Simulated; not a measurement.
# Mn12Pr, r2SCAN: a self-consistent calculation at fixed positions

Program: an electronic-structure code (development build), plane waves with its own PAW datasets. The cell is a known structure type with other elements put in, at an estimated volume. It was generated, and needn't be a real material.

## Input

Lengths are in Å, energies in eV and positions fractional. Keys for the starting density, mixing and convergence are left out.

```yaml
crystal:
  lattice:
    - [0.0, 0.0, 5.030896]
    - [4.441417, -4.441417, 2.515448]
    - [4.441417, 4.441417, -2.515448]
  atoms:
    - { symbol: Mn, position: [0.5, 0.777, 0.777] }
    - { symbol: Mn, position: [0.277, 0.223, 0.777] }
    - { symbol: Mn, position: [0.5, 0.223, 0.223] }
    - { symbol: Mn, position: [0.723, 0.777, 0.223] }
    - { symbol: Pr, position: [0.0, 0.0, 0.0] }
    - { symbol: Mn, position: [0.5, 0.0, 0.5] }
    - { symbol: Mn, position: [0.5, 0.5, 0.0] }
    - { symbol: Mn, position: [0.0, 0.0, 0.5] }
    - { symbol: Mn, position: [0.0, 0.5, 0.0] }
    - { symbol: Mn, position: [0.0, 0.361, 0.361] }
    - { symbol: Mn, position: [0.361, 0.639, 0.361] }
    - { symbol: Mn, position: [0.0, 0.639, 0.639] }
    - { symbol: Mn, position: [0.639, 0.361, 0.639] }
kpoints:
  mp_grid: { grid: [4, 3, 3], shift: [0.5, 0.0, 0.0] }
magnetization:
  spin_polarized: false
scf:
  occupations: { method: gaussian, width: 0.0111 }
  lower_state_search: standard
hamiltonian:
  pseudopotentials: { kind: paw }
  xc: r2scan
basis:
  ecutwfc: 500
```

## Result

- Free energy: -53782.1231 eV per cell, -4137.0864 eV per atom (its zero depends on the PAW datasets)
- Energy extrapolated to zero smearing: -53782.1223 eV per cell
- Valence electrons: 193
- k-points at the start of the run: 12
- Spin: not polarised

Electrons near each atom are the smooth valence density's integral over a sphere (radii in Å: Mn 1.40, Pr 1.40). The spheres may overlap, only waves up to 11 Å⁻¹ are summed, and the values aren't ionic charges.

| Atom | Electrons |
|---|---|
| Mn 1 | 14.49 |
| Mn 2 | 14.49 |
| Mn 3 | 14.49 |
| Mn 4 | 14.49 |
| Pr 5 | 10.35 |
| Mn 6 | 14.63 |
| Mn 7 | 14.63 |
| Mn 8 | 14.63 |
| Mn 9 | 14.63 |
| Mn 10 | 14.36 |
| Mn 11 | 14.36 |
| Mn 12 | 14.36 |
| Mn 13 | 14.36 |

Long-wave Fourier components of the smooth valence density, as its integral over the cell times exp(-iG·r), in electrons:

| h k l | d, Å | Re | Im |
|---|---|---|---|
| 0 0 1 | 6.281 | -15.4 | 0.00 |
| 0 1 0 | 6.281 | -15.4 | 0.00 |
| 0 1 1 | 4.441 | -19.5 | 0.00 |
| 0 1 -1 | 4.441 | -19.5 | 0.00 |
| 1 0 0 | 4.378 | -11.8 | 0.00 |
| 1 0 -1 | 4.378 | -11.8 | 0.00 |
| 1 1 0 | 4.378 | -11.8 | 0.00 |
| 1 1 -1 | 4.378 | -11.8 | 0.00 |
| 0 0 2 | 3.141 | 0.86 | 0.00 |
| 0 2 0 | 3.141 | 0.86 | 0.00 |
| 1 0 1 | 3.118 | 4.91 | 0.00 |
| 1 0 -2 | 3.118 | 4.91 | 0.00 |
| 1 1 1 | 3.118 | 4.91 | 0.00 |
| 1 1 -2 | 3.118 | 4.91 | 0.00 |

This state isn't known to be the ground state.
